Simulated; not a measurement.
# Lu2Br2O2H, PBE with spin-orbit coupling: a self-consistent calculation at fixed positions

Program: an electronic-structure code (development build), plane waves with its own PAW datasets. The cell is a crystal's, with a point defect. It was generated, and needn't be a real material. It carries a charge of +1 e.

## Input

Lengths are in Å, energies in eV and positions fractional. Keys for the starting density, mixing and convergence are left out.

```yaml
crystal:
  lattice:
    - [3.631343, -0.040931, 0.004984]
    - [-0.040931, 3.837179, 0.094492]
    - [0.01106, 0.209686, 8.505582]
  atoms:
    - { symbol: Lu, position: [0.75612, 0.747786, 0.363872] }
    - { symbol: Lu, position: [0.247798, 0.261222, 0.6266] }
    - { symbol: Br, position: [0.242126, 0.244923, 0.175922] }
    - { symbol: Br, position: [0.73531, 0.770186, 0.824513] }
    - { symbol: O, position: [0.753549, 0.238689, 0.505251] }
    - { symbol: O, position: [0.255566, 0.753001, 0.500963] }
    - { symbol: H, position: [0.845196, 0.218145, 0.984154] }
kpoints:
  mp_grid: { grid: [5, 5, 2], shift: [0.5, 0.5, 0.0] }
magnetization:
  noncollinear: true
  spin_orbit: true
scf:
  occupations: { method: gaussian, width: 0.1336 }
hamiltonian:
  pseudopotentials: { kind: paw_fr }
  xc: pbe
total_charge: 1
basis:
  ecutwfc: 420
```

## Result

- Free energy: -36236.1613 eV per cell, -5176.5945 eV per atom (its zero depends on the PAW datasets)
- Energy extrapolated to zero smearing: -36236.1613 eV per cell
- Valence electrons: 76
- k-points at the start of the run: 26
- Spin: spinor wavefunctions, with every site's spin moment under 0.01 μB

Electrons near each atom are the smooth valence density's integral over a sphere (radii in Å: Lu 1.40, Br 1.40, O 0.95, H 0.66). The spheres may overlap, only waves up to 11 Å⁻¹ are summed, and the values aren't ionic charges.

| Atom | Electrons |
|---|---|
| Lu 1 | 22.97 |
| Lu 2 | 23.14 |
| Br 3 | 6.00 |
| Br 4 | 5.97 |
| O 5 | 5.79 |
| O 6 | 5.79 |
| H 7 | 0.36 |

Long-wave Fourier components of the smooth valence density, as the integral over the cell of the density times exp(-iG·r), in electrons:

| h k l | d, Å | Re | Im |
|---|---|---|---|
| 0 0 1 | 8.498 | -37.0 | -0.62 |
| 0 0 2 | 4.249 | 2.94 | -0.47 |
| 0 1 0 | 3.833 | -0.36 | -0.53 |
| 1 0 0 | 3.631 | 1.14 | 0.40 |
| 0 1 1 | 3.560 | 22.1 | -0.15 |
| 0 1 -1 | 3.431 | -19.9 | 0.64 |
| 1 0 1 | 3.343 | 20.1 | 0.48 |
| 1 0 -1 | 3.334 | -20.8 | 2.02 |
| 0 1 2 | 2.918 | -37.9 | -1.29 |
| 0 0 3 | 2.833 | 12.9 | 3.05 |
| 0 1 -2 | 2.779 | 37.0 | -3.46 |
| 1 0 2 | 2.765 | -36.2 | -1.38 |
| 1 0 -2 | 2.756 | 36.3 | -1.75 |
| 1 -1 0 | 2.665 | 27.5 | 1.81 |

This state isn't known to be the ground state.
